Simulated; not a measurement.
# F3Pd3Tl3, PBE: a self-consistent calculation at fixed positions

Program: an electronic-structure code (development build), plane waves with its own PAW datasets. The cell is a known structure type with other elements put in, at an estimated volume. It was generated, and needn't be a real material.

## Input

Lengths are in Å, energies in eV and positions fractional. Keys for the starting density, mixing and convergence are left out.

```yaml
crystal:
  lattice:
    - [6.995999, 0.0, 0.0]
    - [-3.498, 6.058713, 0.0]
    - [0.0, 0.0, 3.451731]
  atoms:
    - { symbol: F, position: [0.585, 0.0, 0.5] }
    - { symbol: F, position: [0.415, 0.415, 0.5] }
    - { symbol: F, position: [0.0, 0.585, 0.5] }
    - { symbol: Pd, position: [0.0, 0.0, 0.5] }
    - { symbol: Tl, position: [0.245, 0.0, 0.0] }
    - { symbol: Tl, position: [0.755, 0.755, 0.0] }
    - { symbol: Tl, position: [0.0, 0.245, 0.0] }
    - { symbol: Pd, position: [0.3333, 0.6667, 0.0] }
    - { symbol: Pd, position: [0.6667, 0.3333, 0.0] }
kpoints:
  mp_grid: { grid: [3, 3, 5], shift: [0.0, 0.0, 0.5] }
magnetization:
  spin_polarized: false
scf:
  occupations: { method: fermi_dirac, width: 0.0768 }
  lower_state_search: "off"
hamiltonian:
  pseudopotentials: { kind: paw }
  xc: pbe
basis:
  ecutwfc: 420
```

## Result

- Free energy: -57669.0185 eV per cell, -6407.6687 eV per atom (its zero depends on the PAW datasets)
- Energy extrapolated to zero smearing: -57668.9897 eV per cell
- Valence electrons: 114
- k-points at the start of the run: 12
- Spin: not polarised

Electrons near each atom are the smooth valence density's integral over a sphere (radii in Å: F 0.96, Pd 1.40, Tl 1.40). The spheres may overlap, only waves up to 11 Å⁻¹ are summed, and the values aren't ionic charges.

| Atom | Electrons |
|---|---|
| F 1 | 6.59 |
| F 2 | 6.59 |
| F 3 | 6.59 |
| Pd 4 | 18.11 |
| Tl 5 | 11.58 |
| Tl 6 | 11.58 |
| Tl 7 | 11.58 |
| Pd 8 | 17.07 |
| Pd 9 | 17.07 |

Long-wave Fourier components of the smooth valence density, as its integral over the cell times exp(-iG·r), in electrons:

| h k l | d, Å | Re | Im |
|---|---|---|---|
| 1 -1 0 | 6.059 | 6.69 | 0.00 |
| 0 1 0 | 6.059 | 6.70 | 0.00 |
| 1 0 0 | 6.059 | 6.70 | 0.00 |
| 1 -2 0 | 3.498 | 24.2 | -4.25 |
| 2 -1 0 | 3.498 | 24.2 | 4.25 |
| 1 1 0 | 3.498 | 24.2 | -4.25 |
| 0 0 1 | 3.452 | 18.9 | 0.00 |
| 2 -2 0 | 3.029 | 3.99 | 0.00 |
| 0 2 0 | 3.029 | 3.96 | 0.00 |
| 2 0 0 | 3.029 | 3.96 | 0.00 |
| 1 -1 1 | 2.999 | -12.1 | 0.00 |
| 1 -1 -1 | 2.999 | -12.1 | 0.00 |
| 0 1 1 | 2.999 | -12.1 | 0.00 |
| 0 1 -1 | 2.999 | -12.1 | 0.00 |

This state isn't known to be the ground state.
